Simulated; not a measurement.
# SbYNi, a composed functional: a self-consistent calculation at fixed positions

Program: an electronic-structure code (development build), plane waves with its own PAW datasets. The cell is a known structure type with other elements put in, at an estimated volume. It was generated, and needn't be a real material.

## Input

Lengths are in Å, energies in eV and positions fractional. Keys for the starting density, mixing and convergence are left out.

```yaml
crystal:
  lattice:
    - [0.0, 3.192643, 3.192643]
    - [3.192643, 0.0, 3.192643]
    - [3.192643, 3.192643, 0.0]
  atoms:
    - { symbol: Sb, position: [0.0, 0.0, 0.0] }
    - { symbol: "Y", position: [0.5, 0.5, 0.5] }
    - { symbol: Ni, position: [0.25, 0.25, 0.25] }
kpoints:
  mp_grid: { grid: [3, 3, 3], shift: [0, 0, 0] }
magnetization:
  spin_polarized: false
scf:
  occupations: { method: fermi_dirac }
hamiltonian:
  pseudopotentials: { kind: paw }
  xc: { exchange: pbe, correlation: pbe, exx: { coeff: 0.408 } }
basis:
  ecutwfc: 420
```

## Result

The hybrid ran on the mesh above. Its free energy and density were then corrected to a 5×5×5 mesh, by adding the change that a PBE run showed between the two meshes.

- Free energy: -16182.6176 eV per cell, -5394.2059 eV per atom (its zero depends on the PAW datasets)
- Valence electrons: 44
- k-points at the start of the run: 4
- Spin: not polarised

Electrons near each atom are the smooth valence density's integral over a sphere (radii in Å: Sb 1.40, Y 1.40, Ni 1.38). The spheres may overlap, only waves up to 11 Å⁻¹ are summed, and the values aren't ionic charges.

| Atom | Electrons |
|---|---|
| Sb 1 | 13.25 |
| Y 2 | 8.86 |
| Ni 3 | 17.84 |

Long-wave Fourier components of the smooth valence density, as its integral over the cell times exp(-iG·r), in electrons:

| h k l | d, Å | Re | Im |
|---|---|---|---|
| 0 0 1 | 3.687 | 3.97 | -15.0 |
| 0 1 0 | 3.687 | 3.97 | -15.0 |
| 1 0 0 | 3.687 | 3.97 | -15.0 |
| 1 1 1 | 3.687 | 3.97 | 15.0 |
| 0 1 1 | 3.193 | 0.77 | 0.00 |
| 1 0 1 | 3.193 | 0.77 | 0.00 |
| 1 1 0 | 3.193 | 0.77 | 0.00 |
| 0 1 -1 | 2.257 | 21.8 | 0.00 |
| 1 0 -1 | 2.257 | 21.8 | 0.00 |
| 1 1 2 | 2.257 | 21.8 | 0.00 |
| 1 2 1 | 2.257 | 21.8 | 0.00 |
| 1 -1 0 | 2.257 | 21.8 | 0.00 |
| 2 1 1 | 2.257 | 21.8 | 0.00 |
| 0 1 2 | 1.925 | 2.92 | 10.1 |

This state isn't known to be the ground state.
